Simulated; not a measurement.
# KNi2In9, r2SCAN: a self-consistent calculation at fixed positions

Program: an electronic-structure code (development build), plane waves with its own PAW datasets. The cell is disordered. It was generated, and needn't be a real material.

## Input

Lengths are in Å, energies in eV and positions fractional. Keys for the starting density, mixing and convergence are left out.

```yaml
crystal:
  lattice:
    - [8.438346, -0.2575, -0.216826]
    - [1.177351, 6.078572, 1.369757]
    - [0.893428, 0.784353, 6.106171]
  atoms:
    - { symbol: K, position: [0.290792, 0.966155, 0.45257] }
    - { symbol: Ni, position: [0.130841, 0.155225, 0.851395] }
    - { symbol: Ni, position: [0.760367, 0.704746, 0.612576] }
    - { symbol: In, position: [0.053954, 0.6108, 0.830112] }
    - { symbol: In, position: [0.937679, 0.003467, 0.261601] }
    - { symbol: In, position: [0.552339, 0.379118, 0.845781] }
    - { symbol: In, position: [0.628098, 0.165451, 0.443458] }
    - { symbol: In, position: [0.743071, 0.560357, 0.094448] }
    - { symbol: In, position: [0.831632, 0.015674, 0.829172] }
    - { symbol: In, position: [0.979256, 0.41091, 0.442449] }
    - { symbol: In, position: [0.261111, 0.612195, 0.177812] }
    - { symbol: In, position: [0.487921, 0.923313, 0.902393] }
kpoints:
  mp_grid: { grid: [2, 3, 3], shift: [0.5, 0.0, 0.0] }
magnetization:
  spin_polarized: false
scf:
  occupations: { method: fermi_dirac }
  lower_state_search: "off"
hamiltonian:
  pseudopotentials: { kind: paw }
  xc: r2scan
basis:
  ecutwfc: 500
```

## Result

- Free energy: -63736.9066 eV per cell, -5311.4089 eV per atom (its zero depends on the PAW datasets)
- Energy extrapolated to zero smearing: -63736.8002 eV per cell
- Valence electrons: 162
- k-points at the start of the run: 9
- Spin: not polarised

Electrons near each atom are the smooth valence density's integral over a sphere (radii in Å: K 1.40, Ni 1.38, In 1.40). The spheres may overlap, only waves up to 11 Å⁻¹ are summed, and the values aren't ionic charges.

| Atom | Electrons |
|---|---|
| K 1 | 7.90 |
| Ni 2 | 17.22 |
| Ni 3 | 17.38 |
| In 4 | 11.46 |
| In 5 | 11.44 |
| In 6 | 11.41 |
| In 7 | 11.50 |
| In 8 | 11.55 |
| In 9 | 11.54 |
| In 10 | 11.45 |
| In 11 | 11.41 |
| In 12 | 11.51 |

Long-wave Fourier components of the smooth valence density, as its integral over the cell times exp(-iG·r), in electrons:

| h k l | d, Å | Re | Im |
|---|---|---|---|
| 1 0 0 | 8.331 | 18.0 | 20.8 |
| 0 1 0 | 5.876 | 4.81 | 2.86 |
| 0 0 1 | 5.792 | 8.47 | 22.0 |
| 0 1 1 | 5.111 | -0.04 | 8.29 |
| 1 1 0 | 5.093 | -10.2 | -5.17 |
| 1 0 1 | 4.908 | -10.2 | -14.2 |
| 1 1 1 | 4.706 | 16.3 | -23.9 |
| 1 0 -1 | 4.617 | 2.91 | -12.8 |
| 1 -1 0 | 4.555 | 6.25 | -3.39 |
| 2 0 0 | 4.165 | -5.86 | -12.4 |
| 1 -1 -1 | 4.074 | 4.05 | -11.2 |
| 2 1 0 | 3.605 | -16.3 | -13.1 |
| 0 1 -1 | 3.552 | -2.97 | -6.67 |
| 2 1 1 | 3.517 | 10.1 | -5.21 |

This state isn't known to be the ground state.
